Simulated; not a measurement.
# Cu10Lu2, r2SCAN: a self-consistent calculation at fixed positions

Program: an electronic-structure code (development build), plane waves with its own PAW datasets. The cell is a crystal's, with a point defect. It was generated, and needn't be a real material.

## Input

Lengths are in Å, energies in eV and positions fractional. Keys for the starting density, mixing and convergence are left out.

```yaml
crystal:
  lattice:
    - [5.220588, 0.01068, 0.021032]
    - [-2.601045, 4.486837, 0.010446]
    - [0.03474, 0.03998, 8.589726]
  atoms:
    - { symbol: Cu, position: [0.339151, 0.639083, 0.667063] }
    - { symbol: Cu, position: [0.628661, 0.291718, 0.177413] }
    - { symbol: Cu, position: [0.177862, 0.864396, 0.940084] }
    - { symbol: Cu, position: [0.322607, 0.219121, 0.431601] }
    - { symbol: Cu, position: [0.203102, 0.391429, 0.926121] }
    - { symbol: Lu, position: [0.813777, 0.146216, 0.417873] }
    - { symbol: Cu, position: [0.606774, 0.83731, 0.958915] }
    - { symbol: Cu, position: [0.884949, 0.697072, 0.446302] }
    - { symbol: Cu, position: [0.013571, 0.985909, 0.181015] }
    - { symbol: Cu, position: [0.951322, 0.96819, 0.725118] }
    - { symbol: Lu, position: [0.337089, 0.669025, 0.256435] }
    - { symbol: Cu, position: [0.686616, 0.382705, 0.773352] }
kpoints:
  mp_grid: { grid: [4, 4, 2], shift: [0.0, 0.0, 0.5] }
magnetization:
  spin_polarized: false
scf:
  occupations: { method: fermi_dirac, width: 0.0319 }
  lower_state_search: "off"
hamiltonian:
  pseudopotentials: { kind: paw }
  xc: r2scan
basis:
  ecutwfc: 500
```

## Result

- Free energy: -95795.2537 eV per cell, -7982.9378 eV per atom (its zero depends on the PAW datasets)
- Energy extrapolated to zero smearing: -95795.2476 eV per cell
- Valence electrons: 240
- k-points at the start of the run: 16
- Spin: not polarised

Electrons near each atom are the smooth valence density's integral over a sphere (radii in Å: Cu 1.40, Lu 1.40). The spheres may overlap, only waves up to 11 Å⁻¹ are summed, and the values aren't ionic charges.

| Atom | Electrons |
|---|---|
| Cu 1 | 18.15 |
| Cu 2 | 18.41 |
| Cu 3 | 18.55 |
| Cu 4 | 18.66 |
| Cu 5 | 18.55 |
| Lu 6 | 23.22 |
| Cu 7 | 18.58 |
| Cu 8 | 18.59 |
| Cu 9 | 18.58 |
| Cu 10 | 18.42 |
| Lu 11 | 22.91 |
| Cu 12 | 18.09 |

Long-wave Fourier components of the smooth valence density, as the integral over the cell of the density times exp(-iG·r), in electrons:

| h k l | d, Å | Re | Im |
|---|---|---|---|
| 0 0 1 | 8.589 | 2.20 | -10.3 |
| 1 0 0 | 4.522 | 7.29 | -6.28 |
| 1 -1 0 | 4.506 | 14.9 | 11.7 |
| 0 1 0 | 4.492 | 12.6 | 7.57 |
| 0 0 2 | 4.295 | -10.5 | 34.4 |
| 1 0 1 | 4.021 | -8.99 | -13.1 |
| 0 1 1 | 3.996 | -6.65 | 2.40 |
| 1 -1 1 | 3.994 | -8.66 | 12.5 |
| 1 -1 -1 | 3.986 | -1.31 | -2.31 |
| 1 0 -1 | 3.982 | -10.9 | -20.7 |
| 0 1 -1 | 3.965 | 16.4 | 25.5 |
| 1 0 2 | 3.132 | 8.29 | 2.03 |
| 0 1 2 | 3.119 | 23.1 | 2.84 |
| 1 -1 2 | 3.112 | 2.18 | 0.15 |

This state isn't known to be the ground state.
